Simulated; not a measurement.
# La3Os2O9, PBE: a self-consistent calculation at fixed positions

Program: an electronic-structure code (development build), plane waves with its own PAW datasets. The cell is a crystal's, with a point defect. It was generated, and needn't be a real material.

## Input

Lengths are in Å, energies in eV and positions fractional. Keys for the starting density, mixing and convergence are left out.

```yaml
crystal:
  lattice:
    - [4.135624, 4.198891, 0.065944]
    - [3.827671, -3.892948, 0.024926]
    - [2.975389, 0.084764, -6.502609]
  atoms:
    - { symbol: La, position: [0.49968, 0.50265, 0.00076] }
    - { symbol: La, position: [0.249985, 0.755494, 0.502931] }
    - { symbol: La, position: [0.753676, 0.245399, 0.498455] }
    - { symbol: Os, position: [0.13419, 0.130083, 0.819205] }
    - { symbol: Os, position: [0.865147, 0.863525, 0.178451] }
    - { symbol: O, position: [0.14254, 0.136693, 0.104666] }
    - { symbol: O, position: [0.37684, 0.899358, 0.786311] }
    - { symbol: O, position: [0.093869, 0.625096, 0.21625] }
    - { symbol: O, position: [0.625016, 0.088862, 0.216017] }
    - { symbol: O, position: [0.894464, 0.36903, 0.789446] }
    - { symbol: O, position: [0.401163, 0.401774, 0.723464] }
    - { symbol: O, position: [0.590865, 0.59852, 0.288271] }
    - { symbol: O, position: [0.176537, 0.183377, 0.523765] }
    - { symbol: O, position: [0.818886, 0.826612, 0.481443] }
kpoints:
  mp_grid: { grid: [3, 4, 3], shift: [0.0, 0.5, 0.5] }
magnetization:
  spin_polarized: false
scf:
  occupations: { method: fermi_dirac }
  lower_state_search: "off"
hamiltonian:
  pseudopotentials: { kind: paw }
  xc: pbe
basis:
  ecutwfc: 420
```

## Result

- Free energy: -46634.4487 eV per cell, -3331.0320 eV per atom (its zero depends on the PAW datasets)
- Energy extrapolated to zero smearing: -46634.3044 eV per cell
- Valence electrons: 119
- k-points at the start of the run: 18
- Spin: not polarised

Electrons near each atom are the smooth valence density's integral over a sphere (radii in Å: La 1.40, Os 1.40, O 0.95). The spheres may overlap, only waves up to 11 Å⁻¹ are summed, and the values aren't ionic charges.

| Atom | Electrons |
|---|---|
| La 1 | 8.10 |
| La 2 | 8.14 |
| La 3 | 8.16 |
| Os 4 | 15.31 |
| Os 5 | 15.38 |
| O 6 | 5.63 |
| O 7 | 5.67 |
| O 8 | 5.66 |
| O 9 | 5.68 |
| O 10 | 5.63 |
| O 11 | 5.72 |
| O 12 | 5.72 |
| O 13 | 5.65 |
| O 14 | 5.65 |

Long-wave Fourier components of the smooth valence density, as its integral over the cell times exp(-iG·r), in electrons:

| h k l | d, Å | Re | Im |
|---|---|---|---|
| 0 0 1 | 6.536 | -0.67 | -3.12 |
| 1 0 0 | 5.609 | 10.1 | -4.05 |
| 0 1 0 | 5.213 | 11.1 | -3.57 |
| 1 0 1 | 5.100 | 23.3 | -5.45 |
| 0 1 1 | 4.834 | 22.8 | -4.82 |
| 1 -1 0 | 4.037 | 22.0 | 0.60 |
| 1 1 1 | 3.921 | 25.4 | -2.13 |
| 1 0 -1 | 3.728 | -19.3 | -1.18 |
| 1 1 0 | 3.632 | 6.79 | -4.94 |
| 0 1 -1 | 3.590 | -19.1 | -1.05 |
| 1 -1 -1 | 3.448 | 11.1 | 2.03 |
| 1 -1 1 | 3.421 | 11.5 | -3.48 |
| 1 0 2 | 3.298 | 2.12 | -3.93 |
| 0 0 2 | 3.268 | -13.3 | -4.01 |

This state isn't known to be the ground state.
